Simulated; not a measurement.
# Cu4Si4I3, PBE: a self-consistent calculation at fixed positions

Program: an electronic-structure code (development build), plane waves with its own PAW datasets. The cell is a known structure type with other elements put in, then strained and with its atoms displaced. It was generated, and needn't be a real material.

## Input

Lengths are in Å, energies in eV and positions fractional. Keys for the starting density, mixing and convergence are left out.

```yaml
crystal:
  lattice:
    - [-0.04568, 0.088496, 4.30381]
    - [-0.007308, -6.896576, -0.140766]
    - [7.300545, 3.411668, -2.157368]
  atoms:
    - { symbol: Cu, position: [0.328579, 0.103489, 0.652171] }
    - { symbol: Cu, position: [0.622111, 0.875395, 0.341133] }
    - { symbol: Cu, position: [0.310398, 0.535752, 0.65494] }
    - { symbol: Cu, position: [0.696129, 0.534537, 0.381434] }
    - { symbol: Si, position: [0.503594, 0.802441, 0.006667] }
    - { symbol: Si, position: [0.528675, 0.165394, 0.013224] }
    - { symbol: Si, position: [0.15591, 0.672186, 0.397428] }
    - { symbol: Si, position: [0.791079, 0.264795, 0.603395] }
    - { symbol: I, position: [0.025984, 0.517843, 0.041752] }
    - { symbol: I, position: [0.107109, 0.121074, 0.242811] }
    - { symbol: I, position: [0.966802, 0.847444, 0.754415] }
kpoints:
  mp_grid: { grid: [5, 3, 3], shift: [0.0, 0.5, 0.0] }
magnetization:
  spin_polarized: false
scf:
  occupations: { method: fermi_dirac }
  lower_state_search: "off"
hamiltonian:
  pseudopotentials: { kind: paw }
  xc: pbe
basis:
  ecutwfc: 420
```

## Result

- Free energy: -51575.8316 eV per cell, -4688.7120 eV per atom (its zero depends on the PAW datasets)
- Energy extrapolated to zero smearing: -51575.7420 eV per cell
- Valence electrons: 143
- k-points at the start of the run: 23
- Spin: not polarised

Electrons near each atom are the smooth valence density's integral over a sphere (radii in Å: Cu 1.40, Si 1.40, I 1.40). The spheres may overlap, only waves up to 11 Å⁻¹ are summed, and the values aren't ionic charges.

| Atom | Electrons |
|---|---|
| Cu 1 | 18.38 |
| Cu 2 | 18.43 |
| Cu 3 | 18.36 |
| Cu 4 | 18.65 |
| Si 5 | 3.15 |
| Si 6 | 3.01 |
| Si 7 | 3.48 |
| Si 8 | 3.01 |
| I 9 | 15.10 |
| I 10 | 15.04 |
| I 11 | 15.12 |

Long-wave Fourier components of the smooth valence density, as its integral over the cell times exp(-iG·r), in electrons:

| h k l | d, Å | Re | Im |
|---|---|---|---|
| 0 0 1 | 7.273 | -26.4 | -2.10 |
| 0 1 -1 | 6.235 | -2.26 | -4.15 |
| 0 1 0 | 6.222 | -2.65 | 13.0 |
| 1 0 -1 | 4.148 | -5.47 | -3.99 |
| 1 0 0 | 4.101 | 1.15 | -9.36 |
| 0 1 -2 | 3.971 | -5.82 | -4.74 |
| 0 1 1 | 3.960 | -1.04 | -3.41 |
| 1 -1 0 | 3.717 | 16.6 | -3.59 |
| 0 0 2 | 3.636 | -25.3 | -6.03 |
| 1 1 -1 | 3.583 | 33.0 | -3.80 |
| 0 2 -1 | 3.446 | -12.8 | 8.72 |
| 1 -1 -1 | 3.333 | -29.6 | 3.30 |
| 1 -1 1 | 3.288 | -5.21 | 0.79 |
| 1 0 -2 | 3.252 | 45.1 | 17.3 |

This state isn't known to be the ground state.
